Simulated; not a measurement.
# Ge6ZrCo6, PBE: a self-consistent calculation at fixed positions

Program: an electronic-structure code (development build), plane waves with its own PAW datasets. The cell is disordered. It was generated, and needn't be a real material.

## Input

Lengths are in Å, energies in eV and positions fractional. Keys for the starting density, mixing and convergence are left out.

```yaml
crystal:
  lattice:
    - [4.731263, -0.656838, 0.302384]
    - [-0.184244, 5.4711, 0.034069]
    - [-0.579078, -0.047391, 6.813662]
  atoms:
    - { symbol: Ge, position: [0.597532, 0.283767, 0.452735] }
    - { symbol: Ge, position: [0.211574, 0.473955, 0.512049] }
    - { symbol: Ge, position: [0.125343, 0.014752, 0.293011] }
    - { symbol: Ge, position: [0.325219, 0.817272, 0.872779] }
    - { symbol: Zr, position: [0.708472, 0.195621, 0.815925] }
    - { symbol: Co, position: [0.149892, 0.061165, 0.632538] }
    - { symbol: Co, position: [0.557525, 0.936914, 0.171801] }
    - { symbol: Co, position: [0.833625, 0.640186, 0.642365] }
    - { symbol: Co, position: [0.487708, 0.357244, 0.13523] }
    - { symbol: Co, position: [0.240204, 0.398945, 0.847919] }
    - { symbol: Co, position: [0.894602, 0.600078, 0.283224] }
    - { symbol: Ge, position: [0.499863, 0.859694, 0.506234] }
    - { symbol: Ge, position: [0.865847, 0.773938, 0.969491] }
kpoints:
  mp_grid: { grid: [4, 4, 3], shift: [0.5, 0.5, 0.0] }
magnetization:
  spin_polarized: false
scf:
  occupations: { method: fermi_dirac }
  lower_state_search: "off"
hamiltonian:
  pseudopotentials: { kind: paw }
  xc: pbe
basis:
  ecutwfc: 420
```

## Result

- Free energy: -60705.2989 eV per cell, -4669.6384 eV per atom (its zero depends on the PAW datasets)
- Energy extrapolated to zero smearing: -60705.0743 eV per cell
- Valence electrons: 198
- k-points at the start of the run: 24
- Spin: not polarised

Electrons near each atom are the smooth valence density's integral over a sphere (radii in Å: Ge 1.40, Zr 1.40, Co 1.39). The spheres may overlap, only waves up to 11 Å⁻¹ are summed, and the values aren't ionic charges.

| Atom | Electrons |
|---|---|
| Ge 1 | 13.70 |
| Ge 2 | 13.56 |
| Ge 3 | 13.26 |
| Ge 4 | 13.59 |
| Zr 5 | 10.40 |
| Co 6 | 17.26 |
| Co 7 | 17.08 |
| Co 8 | 17.08 |
| Co 9 | 16.86 |
| Co 10 | 17.03 |
| Co 11 | 16.97 |
| Ge 12 | 13.65 |
| Ge 13 | 13.43 |

Long-wave Fourier components of the smooth valence density, as its integral over the cell times exp(-iG·r), in electrons:

| h k l | d, Å | Re | Im |
|---|---|---|---|
| 0 0 1 | 6.837 | -12.4 | 2.03 |
| 0 1 0 | 5.395 | -0.45 | 8.65 |
| 1 0 0 | 4.716 | -9.96 | -6.96 |
| 0 1 -1 | 4.238 | 1.87 | 9.07 |
| 0 1 1 | 4.232 | 2.18 | -0.73 |
| 1 0 -1 | 3.918 | -26.0 | -12.0 |
| 1 -1 0 | 3.893 | 6.85 | -25.6 |
| 1 0 1 | 3.846 | 6.73 | 17.1 |
| 0 0 2 | 3.418 | -5.18 | -4.90 |
| 1 -1 -1 | 3.406 | 19.5 | 2.74 |
| 1 -1 1 | 3.361 | -12.5 | 12.0 |
| 1 1 0 | 3.284 | -28.6 | 9.32 |
| 1 1 -1 | 2.978 | -1.09 | 16.5 |
| 1 1 1 | 2.944 | 9.01 | 22.5 |

This state isn't known to be the ground state.
